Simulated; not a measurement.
# Mn3Rh3As3, r2SCAN: a self-consistent calculation at fixed positions

Program: an electronic-structure code (development build), plane waves with its own PAW datasets. The cell matches entry 1008986 of the Crystallography Open Database, at 0.972 times its volume per atom.

## Input

Lengths are in Å, energies in eV and positions fractional. Keys for the starting density, mixing and convergence are left out.

```yaml
crystal:
  lattice:
    - [6.420511, 0.0, 0.0]
    - [-3.210255, 5.560329, 0.0]
    - [0.0, 0.0, 3.678768]
  atoms:
    - { symbol: Mn, position: [0.58, 0.0, 0.5] }
    - { symbol: Mn, position: [0.42, 0.42, 0.5] }
    - { symbol: Mn, position: [0.0, 0.58, 0.5] }
    - { symbol: Rh, position: [0.255, 0.0, 0.0] }
    - { symbol: Rh, position: [0.745, 0.745, 0.0] }
    - { symbol: Rh, position: [0.0, 0.255, 0.0] }
    - { symbol: As, position: [0.0, 0.0, 0.5] }
    - { symbol: As, position: [0.3333, 0.6667, 0.0] }
    - { symbol: As, position: [0.6667, 0.3333, 0.0] }
kpoints:
  mp_grid: { grid: [3, 3, 5], shift: [0.0, 0.0, 0.0] }
magnetization:
  spin_polarized: false
scf:
  occupations: { method: gaussian, width: 0.1208 }
  lower_state_search: "off"
hamiltonian:
  pseudopotentials: { kind: paw }
  xc: r2scan
basis:
  ecutwfc: 500
```

## Result

- Free energy: -45549.5302 eV per cell, -5061.0589 eV per atom (its zero depends on the PAW datasets)
- Energy extrapolated to zero smearing: -45549.4774 eV per cell
- Valence electrons: 141
- k-points at the start of the run: 12
- Spin: not polarised

Electrons near each atom are the smooth valence density's integral over a sphere (radii in Å: Mn 1.40, Rh 1.40, As 1.40). The spheres may overlap, only waves up to 11 Å⁻¹ are summed, and the values aren't ionic charges.

| Atom | Electrons |
|---|---|
| Mn 1 | 14.33 |
| Mn 2 | 14.33 |
| Mn 3 | 14.33 |
| Rh 4 | 16.57 |
| Rh 5 | 16.56 |
| Rh 6 | 16.57 |
| As 7 | 14.68 |
| As 8 | 14.52 |
| As 9 | 14.52 |

Long-wave Fourier components of the smooth valence density, as its integral over the cell times exp(-iG·r), in electrons:

| h k l | d, Å | Re | Im |
|---|---|---|---|
| 1 0 0 | 5.560 | 3.78 | 0.00 |
| 0 1 0 | 5.560 | 3.78 | 0.00 |
| 1 -1 0 | 5.560 | 3.76 | 0.00 |
| 0 0 1 | 3.679 | 13.7 | 0.00 |
| 1 1 0 | 3.210 | 6.12 | -3.81 |
| 2 -1 0 | 3.210 | 6.12 | 3.81 |
| 1 -2 0 | 3.210 | 6.12 | -3.81 |
| 0 1 1 | 3.068 | -2.20 | 0.00 |
| 0 1 -1 | 3.068 | -2.20 | 0.00 |
| 1 0 1 | 3.068 | -2.20 | 0.00 |
| 1 0 -1 | 3.068 | -2.20 | 0.00 |
| 1 -1 1 | 3.068 | -2.21 | 0.00 |
| 1 -1 -1 | 3.068 | -2.21 | 0.00 |
| 2 0 0 | 2.780 | 10.5 | 0.00 |

This state isn't known to be the ground state.
